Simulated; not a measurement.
# Th6Ga4, PBEsol: a self-consistent calculation at fixed positions

Program: an electronic-structure code (development build), plane waves with its own PAW datasets. The cell matches entry 1522654 of the Crystallography Open Database, at 1.021 times its volume per atom.

## Input

Lengths are in Å, energies in eV and positions fractional. Keys for the starting density, mixing and convergence are left out.

```yaml
crystal:
  lattice:
    - [8.05563282, 0.0, 0.0]
    - [0.0, 8.05563282, 0.0]
    - [0.0, 0.0, 4.25337413]
  atoms:
    - { symbol: Th, position: [0.0, 0.0, 0.0] }
    - { symbol: Th, position: [0.5, 0.5, 0.0] }
    - { symbol: Ga, position: [0.3827, 0.8827, 0.0] }
    - { symbol: Ga, position: [0.1173, 0.3827, 0.0] }
    - { symbol: Ga, position: [0.6173, 0.1173, 0.0] }
    - { symbol: Ga, position: [0.8827, 0.6173, 0.0] }
    - { symbol: Th, position: [0.1768, 0.6768, 0.5] }
    - { symbol: Th, position: [0.3232, 0.1768, 0.5] }
    - { symbol: Th, position: [0.8232, 0.3232, 0.5] }
    - { symbol: Th, position: [0.6768, 0.8232, 0.5] }
kpoints:
  mp_grid: { grid: [3, 3, 4], shift: [0.0, 0.0, 0.0] }
magnetization:
  spin_polarized: false
scf:
  occupations: { method: cold, width: 0.0203 }
  lower_state_search: "off"
hamiltonian:
  pseudopotentials: { kind: paw }
  xc: pbesol
basis:
  ecutwfc: 420
```

## Result

- Free energy: -93313.3243 eV per cell, -9331.3324 eV per atom (its zero depends on the PAW datasets)
- Energy extrapolated to zero smearing: -93313.3242 eV per cell
- Valence electrons: 124
- k-points at the start of the run: 9
- Spin: not polarised

Electrons near each atom are the smooth valence density's integral over a sphere (radii in Å: Th 1.40, Ga 1.40). The spheres may overlap, only waves up to 11 Å⁻¹ are summed, and the values aren't ionic charges.

| Atom | Electrons |
|---|---|
| Th 1 | 8.56 |
| Th 2 | 8.56 |
| Ga 3 | 12.16 |
| Ga 4 | 12.16 |
| Ga 5 | 12.16 |
| Ga 6 | 12.16 |
| Th 7 | 8.52 |
| Th 8 | 8.52 |
| Th 9 | 8.52 |
| Th 10 | 8.52 |

Long-wave Fourier components of the smooth valence density, as its integral over the cell times exp(-iG·r), in electrons:

| h k l | d, Å | Re | Im |
|---|---|---|---|
| 1 1 0 | 5.696 | -15.1 | 0.00 |
| 1 -1 0 | 5.696 | -15.1 | 0.00 |
| 0 0 1 | 4.253 | 29.8 | 0.00 |
| 0 2 0 | 4.028 | 1.37 | 0.00 |
| 2 0 0 | 4.028 | 1.37 | 0.00 |
| 1 2 0 | 3.603 | 11.9 | 0.00 |
| 1 -2 0 | 3.603 | -11.9 | 0.00 |
| 2 1 0 | 3.603 | -11.9 | 0.00 |
| 2 -1 0 | 3.603 | 11.9 | 0.00 |
| 1 1 1 | 3.408 | -8.04 | 0.00 |
| 1 1 -1 | 3.408 | -8.04 | 0.00 |
| 1 -1 1 | 3.408 | -8.04 | 0.00 |
| 1 -1 -1 | 3.408 | -8.04 | 0.00 |
| 0 2 1 | 2.925 | 19.1 | 0.00 |

This state isn't known to be the ground state.
